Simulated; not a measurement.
# TbCrGe2S8K2, a composed functional: a self-consistent calculation at fixed positions

Program: an electronic-structure code (development build), plane waves with its own PAW datasets. The cell is a crystal's, with a point defect. It was generated, and needn't be a real material.

## Input

Lengths are in Å, energies in eV and positions fractional. Keys for the starting density, mixing and convergence are left out.

```yaml
crystal:
  lattice:
    - [6.428504, 0.062974, -0.019406]
    - [0.064667, 6.440387, 0.002728]
    - [-2.670614, -0.022553, 8.288555]
  atoms:
    - { symbol: Tb, position: [0.233632, 0.103295, 0.548662] }
    - { symbol: Cr, position: [0.791578, 0.646304, 0.469913] }
    - { symbol: Ge, position: [0.211783, 0.592405, 0.320142] }
    - { symbol: Ge, position: [0.77061, 0.134002, 0.659317] }
    - { symbol: S, position: [0.996092, 0.897789, 0.3067] }
    - { symbol: S, position: [0.007559, 0.376594, 0.744155] }
    - { symbol: S, position: [0.053464, 0.820721, 0.724645] }
    - { symbol: S, position: [0.947093, 0.368837, 0.258263] }
    - { symbol: S, position: [0.592573, 0.121861, 0.831139] }
    - { symbol: S, position: [0.41989, 0.572436, 0.148373] }
    - { symbol: S, position: [0.561472, 0.043914, 0.417671] }
    - { symbol: S, position: [0.40701, 0.531055, 0.567442] }
    - { symbol: K, position: [0.27047, 0.134917, 0.055943] }
    - { symbol: K, position: [0.74699, 0.600221, 0.918] }
kpoints:
  mp_grid: { grid: [3, 3, 2], shift: [0.5, 0.0, 0.5] }
magnetization:
  spin_polarized: false
scf:
  occupations: { method: gaussian, width: 0.2383 }
  lower_state_search: "off"
hamiltonian:
  pseudopotentials: { kind: paw }
  xc: { exchange: { slater: 0.7, rpbe: 0.3 }, correlation: pbe }
basis:
  ecutwfc: 420
```

## Result

- Free energy: -31445.4662 eV per cell, -2246.1047 eV per atom (its zero depends on the PAW datasets)
- Energy extrapolated to zero smearing: -31444.8941 eV per cell
- Valence electrons: 127
- k-points at the start of the run: 9
- Spin: not polarised

Electrons near each atom are the smooth valence density's integral over a sphere (radii in Å: Tb 1.40, Cr 1.40, Ge 1.40, S 1.32, K 1.40). The spheres may overlap, only waves up to 11 Å⁻¹ are summed, and the values aren't ionic charges.

| Atom | Electrons |
|---|---|
| Tb 1 | 16.86 |
| Cr 2 | 12.61 |
| Ge 3 | 13.35 |
| Ge 4 | 13.37 |
| S 5 | 5.25 |
| S 6 | 5.28 |
| S 7 | 5.14 |
| S 8 | 5.24 |
| S 9 | 5.35 |
| S 10 | 5.15 |
| S 11 | 5.28 |
| S 12 | 5.27 |
| K 13 | 7.83 |
| K 14 | 7.84 |

Long-wave Fourier components of the smooth valence density, as its integral over the cell times exp(-iG·r), in electrons:

| h k l | d, Å | Re | Im |
|---|---|---|---|
| 0 0 1 | 8.280 | -34.4 | 3.38 |
| 0 1 0 | 6.439 | 0.52 | -5.07 |
| 1 0 0 | 6.112 | 10.3 | -4.64 |
| 1 0 -1 | 5.860 | 11.4 | 3.20 |
| 0 1 1 | 5.085 | 8.63 | 15.9 |
| 0 1 -1 | 5.081 | -23.0 | -18.0 |
| 1 1 0 | 4.476 | -8.83 | -1.29 |
| 1 -1 0 | 4.391 | 3.91 | -8.90 |
| 1 1 -1 | 4.373 | -2.00 | -4.26 |
| 1 0 1 | 4.320 | -24.3 | 1.69 |
| 1 -1 -1 | 4.296 | -7.11 | 2.38 |
| 0 0 2 | 4.140 | 5.04 | -2.81 |
| 1 0 -2 | 4.061 | -3.97 | -4.87 |
| 1 1 1 | 3.611 | 6.62 | -0.49 |

This state isn't known to be the ground state.
